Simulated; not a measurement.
# Y2Se4O10, PBE: a self-consistent calculation at fixed positions

Program: an electronic-structure code (development build), plane waves with its own PAW datasets. The cell is a known structure type with other elements put in, at an estimated volume. It was generated, and needn't be a real material.

## Input

Lengths are in Å, energies in eV and positions fractional. Keys for the starting density, mixing and convergence are left out.

```yaml
crystal:
  lattice:
    - [4.063593, 5.732279, 0.0]
    - [4.063593, -5.732279, 0.0]
    - [2.99139, 0.0, -5.313198]
  atoms:
    - { symbol: "Y", position: [0.58867, 0.41133, 0.75] }
    - { symbol: "Y", position: [0.41133, 0.58867, 0.25] }
    - { symbol: Se, position: [0.28494, 0.00388, 0.38141] }
    - { symbol: Se, position: [0.99612, 0.71506, 0.11859] }
    - { symbol: Se, position: [0.71506, 0.99612, 0.61859] }
    - { symbol: Se, position: [0.00388, 0.28494, 0.88141] }
    - { symbol: O, position: [0.4752, 0.9204, 0.2771] }
    - { symbol: O, position: [0.0796, 0.5248, 0.2229] }
    - { symbol: O, position: [0.5248, 0.0796, 0.7229] }
    - { symbol: O, position: [0.9204, 0.4752, 0.7771] }
    - { symbol: O, position: [0.4043, 0.2749, 0.1825] }
    - { symbol: O, position: [0.7251, 0.5957, 0.3175] }
    - { symbol: O, position: [0.5957, 0.7251, 0.8175] }
    - { symbol: O, position: [0.2749, 0.4043, 0.6825] }
    - { symbol: O, position: [0.0865, 0.9135, 0.25] }
    - { symbol: O, position: [0.9135, 0.0865, 0.75] }
kpoints:
  mp_grid: { grid: [3, 3, 4], shift: [0.0, 0.0, 0.0] }
magnetization:
  spin_polarized: false
scf:
  occupations: { method: methfessel_paxton, width: 0.1602 }
  lower_state_search: "off"
hamiltonian:
  pseudopotentials: { kind: paw }
  xc: pbe
basis:
  ecutwfc: 420
```

## Result

- Free energy: -35245.3303 eV per cell, -2202.8331 eV per atom (its zero depends on the PAW datasets)
- Energy extrapolated to zero smearing: -35245.3288 eV per cell
- Valence electrons: 146
- k-points at the start of the run: 14
- Spin: not polarised

Electrons near each atom are the smooth valence density's integral over a sphere (radii in Å: Y 1.40, Se 1.40, O 0.95). The spheres may overlap, only waves up to 11 Å⁻¹ are summed, and the values aren't ionic charges.

| Atom | Electrons |
|---|---|
| Y 1 | 8.88 |
| Y 2 | 8.88 |
| Se 3 | 16.62 |
| Se 4 | 16.62 |
| Se 5 | 16.62 |
| Se 6 | 16.62 |
| O 7 | 5.79 |
| O 8 | 5.79 |
| O 9 | 5.79 |
| O 10 | 5.79 |
| O 11 | 5.83 |
| O 12 | 5.83 |
| O 13 | 5.83 |
| O 14 | 5.83 |
| O 15 | 5.76 |
| O 16 | 5.76 |

Long-wave Fourier components of the smooth valence density, as its integral over the cell times exp(-iG·r), in electrons:

| h k l | d, Å | Re | Im |
|---|---|---|---|
| 0 1 0 | 6.025 | 4.78 | 0.00 |
| 1 0 0 | 6.025 | 4.78 | 0.00 |
| 1 -1 0 | 5.732 | -3.84 | 0.00 |
| 0 1 1 | 5.206 | 9.37 | 0.00 |
| 1 0 1 | 5.206 | -9.37 | 0.00 |
| 1 -1 1 | 3.897 | -35.8 | 0.00 |
| 1 -1 -1 | 3.897 | 35.8 | 0.00 |
| 1 1 0 | 3.541 | -12.9 | 0.00 |
| 1 -2 0 | 3.363 | -24.6 | 0.00 |
| 2 -1 0 | 3.363 | -24.6 | 0.00 |
| 0 1 -1 | 3.351 | -48.7 | 0.00 |
| 1 0 -1 | 3.351 | 48.7 | 0.00 |
| 0 2 1 | 3.271 | -45.4 | 0.00 |
| 2 0 1 | 3.271 | 45.4 | 0.00 |

This state isn't known to be the ground state.
